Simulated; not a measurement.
# O7SrAl2B2, r2SCAN: a self-consistent calculation at fixed positions

Program: an electronic-structure code (development build), plane waves with its own PAW datasets. The cell is strained, with displaced atoms. It was generated, and needn't be a real material.

## Input

Lengths are in Å, energies in eV and positions fractional. Keys for the starting density, mixing and convergence are left out.

```yaml
crystal:
  lattice:
    - [2.525758, 4.229579, 0.132884]
    - [-2.598868, 4.271789, 0.038051]
    - [0.178662, -2.673219, 7.537243]
  atoms:
    - { symbol: O, position: [0.489167, 0.507198, 0.491812] }
    - { symbol: O, position: [0.320941, 0.957611, 0.796596] }
    - { symbol: O, position: [0.533259, 0.285183, 0.7906] }
    - { symbol: O, position: [0.945655, 0.504049, 0.774351] }
    - { symbol: O, position: [0.468488, 0.035393, 0.201536] }
    - { symbol: O, position: [0.048602, 0.672832, 0.208164] }
    - { symbol: O, position: [0.672646, 0.45867, 0.205793] }
    - { symbol: Sr, position: [0.994083, 0.99021, 0.010549] }
    - { symbol: Al, position: [0.567818, 0.585849, 0.718236] }
    - { symbol: Al, position: [0.427784, 0.437351, 0.295147] }
    - { symbol: B, position: [0.728772, 0.722769, 0.216051] }
    - { symbol: B, position: [0.264714, 0.264675, 0.799206] }
kpoints:
  mp_grid: { grid: [4, 4, 3], shift: [0.5, 0.0, 0.0] }
magnetization:
  spin_polarized: false
scf:
  occupations: { method: fermi_dirac }
  lower_state_search: "off"
hamiltonian:
  pseudopotentials: { kind: paw }
  xc: r2scan
basis:
  ecutwfc: 500
```

## Result

- Free energy: -8944.8173 eV per cell, -745.4014 eV per atom (its zero depends on the PAW datasets)
- Energy extrapolated to zero smearing: -8944.8173 eV per cell
- Valence electrons: 64
- k-points at the start of the run: 24
- Spin: not polarised

Electrons near each atom are the smooth valence density's integral over a sphere (radii in Å: O 0.95, Sr 1.40, Al 1.40, B 1.15). The spheres may overlap, only waves up to 11 Å⁻¹ are summed, and the values aren't ionic charges.

| Atom | Electrons |
|---|---|
| O 1 | 6.00 |
| O 2 | 5.96 |
| O 3 | 5.92 |
| O 4 | 5.92 |
| O 5 | 5.84 |
| O 6 | 5.89 |
| O 7 | 6.00 |
| Sr 8 | 8.06 |
| Al 9 | 4.68 |
| Al 10 | 5.91 |
| B 11 | 4.11 |
| B 12 | 4.65 |

Long-wave Fourier components of the smooth valence density, as its integral over the cell times exp(-iG·r), in electrons:

| h k l | d, Å | Re | Im |
|---|---|---|---|
| 0 0 1 | 7.585 | 11.6 | -0.68 |
| 0 1 0 | 4.330 | -5.27 | -0.76 |
| 1 0 0 | 4.317 | -6.58 | -0.04 |
| 1 1 -1 | 4.144 | -5.90 | 2.29 |
| 0 1 -1 | 4.138 | 4.07 | -1.35 |
| 1 1 0 | 4.035 | 3.37 | -0.10 |
| 1 0 -1 | 3.992 | 3.81 | 0.11 |
| 0 0 2 | 3.793 | -19.7 | -1.18 |
| 1 0 1 | 3.551 | 14.4 | 0.38 |
| 0 1 1 | 3.470 | 17.9 | 0.57 |
| 1 1 -2 | 3.337 | 16.0 | 0.94 |
| 0 1 -2 | 3.191 | 0.98 | 1.25 |
| 1 1 1 | 3.172 | 1.37 | -1.65 |
| 1 0 -2 | 3.062 | 0.44 | 1.08 |

This state isn't known to be the ground state.
